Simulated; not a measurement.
# Tl3HfLi3LaSb2, r2SCAN: a self-consistent calculation at fixed positions

Program: an electronic-structure code (development build), plane waves with its own PAW datasets. The cell is a stack of two films. It was generated, and needn't be a real material.

## Input

Lengths are in Å, energies in eV and positions fractional. Keys for the starting density, mixing and convergence are left out.

```yaml
crystal:
  lattice:
    - [4.603153, 0.17395, 0.166657]
    - [-0.262329, -7.072448, 0.101959]
    - [0.284424, -0.115384, 8.155831]
  atoms:
    - { symbol: Tl, position: [0.646873, 0.6396, 0.102336] }
    - { symbol: Tl, position: [0.63669, 0.096928, 0.094256] }
    - { symbol: Tl, position: [0.143967, 0.869025, 0.302403] }
    - { symbol: Hf, position: [0.159765, 0.391894, 0.311433] }
    - { symbol: Li, position: [0.373116, 0.602589, 0.910979] }
    - { symbol: Li, position: [0.387041, 0.316272, 0.546183] }
    - { symbol: Li, position: [0.885135, 0.437335, 0.737052] }
    - { symbol: La, position: [0.90887, 0.962519, 0.716345] }
    - { symbol: Sb, position: [0.382414, 0.195735, 0.9029] }
    - { symbol: Sb, position: [0.37875, 0.708992, 0.57161] }
kpoints:
  mp_grid: { grid: [4, 3, 3], shift: [0.5, 0.0, 0.0] }
magnetization:
  spin_polarized: false
scf:
  occupations: { method: fermi_dirac }
  lower_state_search: "off"
hamiltonian:
  pseudopotentials: { kind: paw }
  xc: r2scan
basis:
  ecutwfc: 500
```

## Result

- Free energy: -69982.5516 eV per cell, -6998.2552 eV per atom (its zero depends on the PAW datasets)
- Energy extrapolated to zero smearing: -69982.4531 eV per cell
- Valence electrons: 115
- k-points at the start of the run: 18
- Spin: not polarised

Electrons near each atom are the smooth valence density's integral over a sphere (radii in Å: Tl 1.40, Hf 1.40, Li 1.40, La 1.40, Sb 1.40). The spheres may overlap, only waves up to 11 Å⁻¹ are summed, and the values aren't ionic charges.

| Atom | Electrons |
|---|---|
| Tl 1 | 11.39 |
| Tl 2 | 11.74 |
| Tl 3 | 11.33 |
| Hf 4 | 23.64 |
| Li 5 | 3.18 |
| Li 6 | 2.87 |
| Li 7 | 2.50 |
| La 8 | 8.19 |
| Sb 9 | 13.67 |
| Sb 10 | 13.24 |

Long-wave Fourier components of the smooth valence density, as its integral over the cell times exp(-iG·r), in electrons:

| h k l | d, Å | Re | Im |
|---|---|---|---|
| 0 0 1 | 8.137 | 2.61 | -19.4 |
| 0 1 0 | 7.055 | -4.64 | -3.73 |
| 0 1 1 | 5.419 | 6.45 | 0.29 |
| 0 1 -1 | 5.246 | 13.9 | -26.1 |
| 1 0 0 | 4.585 | -7.82 | -24.5 |
| 1 0 1 | 4.124 | -26.0 | 8.68 |
| 0 0 2 | 4.069 | -9.96 | 2.39 |
| 1 -1 0 | 3.986 | 5.97 | 15.0 |
| 1 0 -1 | 3.876 | -5.15 | 31.2 |
| 1 1 0 | 3.717 | -8.84 | 9.45 |
| 1 -1 1 | 3.644 | 15.5 | -14.4 |
| 0 1 2 | 3.575 | 24.2 | -0.21 |
| 0 2 0 | 3.527 | -6.77 | 2.88 |
| 1 -1 -1 | 3.518 | -5.64 | -18.9 |

This state isn't known to be the ground state.
